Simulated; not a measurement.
# LiBiF6, PBE: a self-consistent calculation at fixed positions

Program: an electronic-structure code (development build), plane waves with its own PAW datasets. The cell is a known structure type with other elements put in, at an estimated volume. It was generated, and needn't be a real material.

## Input

Lengths are in Å, energies in eV and positions fractional. Keys for the starting density, mixing and convergence are left out.

```yaml
crystal:
  lattice:
    - [2.671942, 4.62794, 0.0]
    - [-2.671942, 4.62794, 0.0]
    - [-2.671942, 1.542643, 4.79542]
  atoms:
    - { symbol: Li, position: [0.5, 0.0, 0.5] }
    - { symbol: Bi, position: [0.0, 0.0, 0.0] }
    - { symbol: F, position: [0.238, 0.1248, 0.7609] }
    - { symbol: F, position: [0.6372, 0.4771, 0.7609] }
    - { symbol: F, position: [0.8857, 0.8763, 0.7609] }
    - { symbol: F, position: [0.762, 0.8752, 0.2391] }
    - { symbol: F, position: [0.3628, 0.5229, 0.2391] }
    - { symbol: F, position: [0.1143, 0.1237, 0.2391] }
kpoints:
  mp_grid: { grid: [4, 5, 4], shift: [0.5, 0.0, 0.5] }
magnetization:
  spin_polarized: false
scf:
  occupations: { method: fermi_dirac }
  lower_state_search: "off"
hamiltonian:
  pseudopotentials: { kind: paw }
  xc: pbe
basis:
  ecutwfc: 420
```

## Result

- Free energy: -17451.9753 eV per cell, -2181.4969 eV per atom (its zero depends on the PAW datasets)
- Energy extrapolated to zero smearing: -17451.9753 eV per cell
- Valence electrons: 60
- k-points at the start of the run: 40
- Spin: not polarised

Electrons near each atom are the smooth valence density's integral over a sphere (radii in Å: Li 1.40, Bi 1.40, F 0.96). The spheres may overlap, only waves up to 11 Å⁻¹ are summed, and the values aren't ionic charges.

| Atom | Electrons |
|---|---|
| Li 1 | 2.77 |
| Bi 2 | 13.45 |
| F 3 | 6.71 |
| F 4 | 6.71 |
| F 5 | 6.71 |
| F 6 | 6.71 |
| F 7 | 6.71 |
| F 8 | 6.71 |

Long-wave Fourier components of the smooth valence density, as its integral over the cell times exp(-iG·r), in electrons:

| h k l | d, Å | Re | Im |
|---|---|---|---|
| 0 0 1 | 4.795 | 11.3 | 0.00 |
| 1 1 0 | 4.406 | 10.5 | 0.00 |
| 0 1 1 | 4.406 | 10.5 | 0.00 |
| 1 0 0 | 4.406 | 10.5 | 0.00 |
| 1 1 1 | 3.892 | 16.8 | 0.00 |
| 0 1 0 | 3.892 | 16.8 | 0.00 |
| 1 0 -1 | 3.892 | 16.8 | 0.00 |
| 1 1 -1 | 2.840 | 4.71 | 0.00 |
| 0 1 2 | 2.840 | 4.71 | 0.00 |
| 1 0 1 | 2.840 | 4.71 | 0.00 |
| 1 2 1 | 2.672 | -5.66 | 0.00 |
| 2 1 0 | 2.672 | -5.66 | 0.00 |
| 1 -1 -1 | 2.672 | -5.66 | 0.00 |
| 0 1 -1 | 2.443 | 3.34 | 0.00 |

This state isn't known to be the ground state.
